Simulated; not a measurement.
# Ru2Se4, r2SCAN: a self-consistent calculation at fixed positions

Program: an electronic-structure code (development build), plane waves with its own PAW datasets. The cell is a known structure type with other elements put in, at an estimated volume. It was generated, and needn't be a real material.

## Input

Lengths are in Å, energies in eV and positions fractional. Keys for the starting density, mixing and convergence are left out.

```yaml
crystal:
  lattice:
    - [4.819449, 0.0, 0.0]
    - [0.0, 5.881988, 0.0]
    - [0.0, 0.0, 3.673255]
  atoms:
    - { symbol: Ru, position: [0.0, 0.0, 0.0] }
    - { symbol: Ru, position: [0.5, 0.5, 0.5] }
    - { symbol: Se, position: [0.2, 0.378, 0.0] }
    - { symbol: Se, position: [0.8, 0.622, 0.0] }
    - { symbol: Se, position: [0.7, 0.122, 0.5] }
    - { symbol: Se, position: [0.3, 0.878, 0.5] }
kpoints:
  mp_grid: { grid: [4, 3, 5], shift: [0.5, 0.5, 0.5] }
magnetization:
  spin_polarized: false
scf:
  occupations: { method: fermi_dirac }
  lower_state_search: "off"
hamiltonian:
  pseudopotentials: { kind: paw }
  xc: r2scan
basis:
  ecutwfc: 500
```

## Result

- Free energy: -33696.7650 eV per cell, -5616.1275 eV per atom (its zero depends on the PAW datasets)
- Energy extrapolated to zero smearing: -33696.7646 eV per cell
- Valence electrons: 96
- k-points at the start of the run: 12
- Spin: not polarised

Electrons near each atom are the smooth valence density's integral over a sphere (radii in Å: Ru 1.40, Se 1.40). The spheres may overlap, only waves up to 11 Å⁻¹ are summed, and the values aren't ionic charges.

| Atom | Electrons |
|---|---|
| Ru 1 | 15.55 |
| Ru 2 | 15.55 |
| Se 3 | 15.36 |
| Se 4 | 15.36 |
| Se 5 | 15.36 |
| Se 6 | 15.36 |

Long-wave Fourier components of the smooth valence density, as the integral over the cell of the density times exp(-iG·r), in electrons:

| h k l | d, Å | Re | Im |
|---|---|---|---|
| 1 1 0 | 3.728 | 12.0 | 0.00 |
| 1 -1 0 | 3.728 | 12.0 | 0.00 |
| 0 1 1 | 3.116 | -11.9 | 0.00 |
| 0 1 -1 | 3.116 | -11.9 | 0.00 |
| 0 2 0 | 2.941 | 20.7 | 0.00 |
| 1 0 1 | 2.921 | 32.1 | 0.00 |
| 1 0 -1 | 2.921 | 32.1 | 0.00 |
| 1 1 1 | 2.616 | -26.0 | 0.00 |
| 1 1 -1 | 2.616 | -26.0 | 0.00 |
| 1 -1 1 | 2.616 | 26.0 | 0.00 |
| 1 -1 -1 | 2.616 | 26.0 | 0.00 |
| 1 2 0 | 2.510 | 36.3 | 0.00 |
| 1 -2 0 | 2.510 | -36.3 | 0.00 |
| 2 0 0 | 2.410 | -14.8 | 0.00 |

This state isn't known to be the ground state.
